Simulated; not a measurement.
# KTl2PS4, PBE: a self-consistent calculation at fixed positions

Program: an electronic-structure code (development build), plane waves with its own PAW datasets. The cell is a known structure type with other elements put in, at an estimated volume. It was generated, and needn't be a real material.

## Input

Lengths are in Å, energies in eV and positions fractional. Keys for the starting density, mixing and convergence are left out.

```yaml
crystal:
  lattice:
    - [-3.414886, 3.414886, 4.196902]
    - [3.414886, -3.414886, 4.196902]
    - [3.414886, 3.414886, -4.196902]
  atoms:
    - { symbol: K, position: [0.5, 0.5, 0.0] }
    - { symbol: Tl, position: [0.75, 0.25, 0.5] }
    - { symbol: Tl, position: [0.25, 0.75, 0.5] }
    - { symbol: P, position: [0.0, 0.0, 0.0] }
    - { symbol: S, position: [0.32111, 0.32111, 0.36262] }
    - { symbol: S, position: [0.67889, 0.04151, 0.0] }
    - { symbol: S, position: [0.95849, 0.95849, 0.63738] }
    - { symbol: S, position: [0.04151, 0.67889, 0.0] }
kpoints:
  mp_grid: { grid: [4, 4, 4], shift: [0.0, 0.0, 0.0] }
magnetization:
  spin_polarized: false
scf:
  occupations: { method: fermi_dirac }
  lower_state_search: "off"
hamiltonian:
  pseudopotentials: { kind: paw }
  xc: pbe
basis:
  ecutwfc: 420
```

## Result

- Free energy: -28791.8434 eV per cell, -3598.9804 eV per atom (its zero depends on the PAW datasets)
- Energy extrapolated to zero smearing: -28791.8031 eV per cell
- Valence electrons: 64
- k-points at the start of the run: 13
- Spin: not polarised

Electrons near each atom are the smooth valence density's integral over a sphere (radii in Å: K 1.40, Tl 1.40, P 1.39, S 1.32). The spheres may overlap, only waves up to 11 Å⁻¹ are summed, and the values aren't ionic charges.

| Atom | Electrons |
|---|---|
| K 1 | 7.82 |
| Tl 2 | 11.39 |
| Tl 3 | 11.39 |
| P 4 | 5.25 |
| S 5 | 5.46 |
| S 6 | 5.46 |
| S 7 | 5.46 |
| S 8 | 5.46 |

Long-wave Fourier components of the smooth valence density, as its integral over the cell times exp(-iG·r), in electrons:

| h k l | d, Å | Re | Im |
|---|---|---|---|
| 0 1 0 | 5.298 | 1.32 | 0.00 |
| 0 1 -1 | 5.298 | 1.32 | 0.00 |
| 1 0 0 | 5.298 | 1.32 | 0.00 |
| 1 0 -1 | 5.298 | 1.32 | 0.00 |
| 0 0 1 | 4.829 | -6.71 | 0.00 |
| 1 -1 0 | 4.829 | -6.71 | 0.00 |
| 1 1 -1 | 4.197 | -12.1 | 0.00 |
| 1 -1 1 | 3.415 | 15.1 | 0.00 |
| 1 -1 -1 | 3.415 | 15.1 | 0.00 |
| 0 2 -1 | 3.168 | 21.3 | -9.33 |
| 1 1 0 | 3.168 | 21.3 | 9.33 |
| 1 1 -2 | 3.168 | 21.3 | 9.33 |
| 2 0 -1 | 3.168 | 21.3 | -9.33 |
| 0 1 1 | 2.870 | -5.10 | 5.29 |

This state isn't known to be the ground state.
